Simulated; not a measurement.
# Fe4Mn2Si2, PBE: a self-consistent calculation at fixed positions

Program: an electronic-structure code (development build), plane waves with its own PAW datasets. The cell is a crystal's, with a point defect. It was generated, and needn't be a real material.

## Input

Lengths are in Å, energies in eV and positions fractional. Keys for the starting density, mixing and convergence are left out.

```yaml
crystal:
  lattice:
    - [-5.685669, 2.874878, 2.944764]
    - [2.832723, -0.07128, 2.995821]
    - [2.744394, 2.660947, 0.017049]
  atoms:
    - { symbol: Fe, position: [0.007361, 0.058191, 0.008117] }
    - { symbol: Mn, position: [0.503682, 0.501086, 0.527846] }
    - { symbol: Fe, position: [0.14426, 0.399469, 0.334204] }
    - { symbol: Mn, position: [0.593553, 0.924288, 0.84639] }
    - { symbol: Fe, position: [0.390982, 0.137811, 0.107229] }
    - { symbol: Fe, position: [0.889022, 0.625207, 0.537732] }
    - { symbol: Si, position: [0.26042, 0.802657, 0.802286] }
    - { symbol: Si, position: [0.736944, 0.337535, 0.175091] }
kpoints:
  mp_grid: { grid: [3, 5, 6], shift: [0.0, 0.5, 0.5] }
magnetization:
  spin_polarized: false
scf:
  occupations: { method: fermi_dirac }
  lower_state_search: "off"
hamiltonian:
  pseudopotentials: { kind: paw }
  xc: pbe
basis:
  ecutwfc: 420
```

## Result

- Free energy: -26990.0693 eV per cell, -3373.7587 eV per atom (its zero depends on the PAW datasets)
- Energy extrapolated to zero smearing: -26989.8064 eV per cell
- Valence electrons: 102
- k-points at the start of the run: 45
- Spin: not polarised

Electrons near each atom are the smooth valence density's integral over a sphere (radii in Å: Fe 1.40, Mn 1.40, Si 1.40). The spheres may overlap, only waves up to 11 Å⁻¹ are summed, and the values aren't ionic charges.

| Atom | Electrons |
|---|---|
| Fe 1 | 16.15 |
| Mn 2 | 15.28 |
| Fe 3 | 16.30 |
| Mn 4 | 15.27 |
| Fe 5 | 16.51 |
| Fe 6 | 16.27 |
| Si 7 | 4.27 |
| Si 8 | 3.97 |

Long-wave Fourier components of the smooth valence density, as the integral over the cell of the density times exp(-iG·r), in electrons:

| h k l | d, Å | Re | Im |
|---|---|---|---|
| 1 0 0 | 6.642 | -1.93 | -4.27 |
| 0 1 0 | 3.573 | -0.74 | -7.07 |
| 1 -1 -1 | 3.361 | -0.06 | 8.34 |
| 1 -1 0 | 3.346 | 12.9 | -0.05 |
| 2 0 0 | 3.321 | 26.2 | 0.15 |
| 0 0 1 | 3.276 | 0.22 | -4.69 |
| 0 1 1 | 3.228 | 26.1 | -5.25 |
| 1 0 -1 | 3.204 | 14.7 | 2.56 |
| 1 1 0 | 2.979 | -21.3 | 1.48 |
| 2 -1 -1 | 2.813 | -16.0 | 14.3 |
| 1 0 1 | 2.730 | -18.6 | -13.1 |
| 2 -1 0 | 2.621 | 7.89 | 0.35 |
| 2 0 -1 | 2.608 | 1.54 | -7.86 |
| 1 1 1 | 2.593 | 4.96 | 1.82 |

This state isn't known to be the ground state. Spin polarisation was switched off, and a magnetic state may lie much lower.
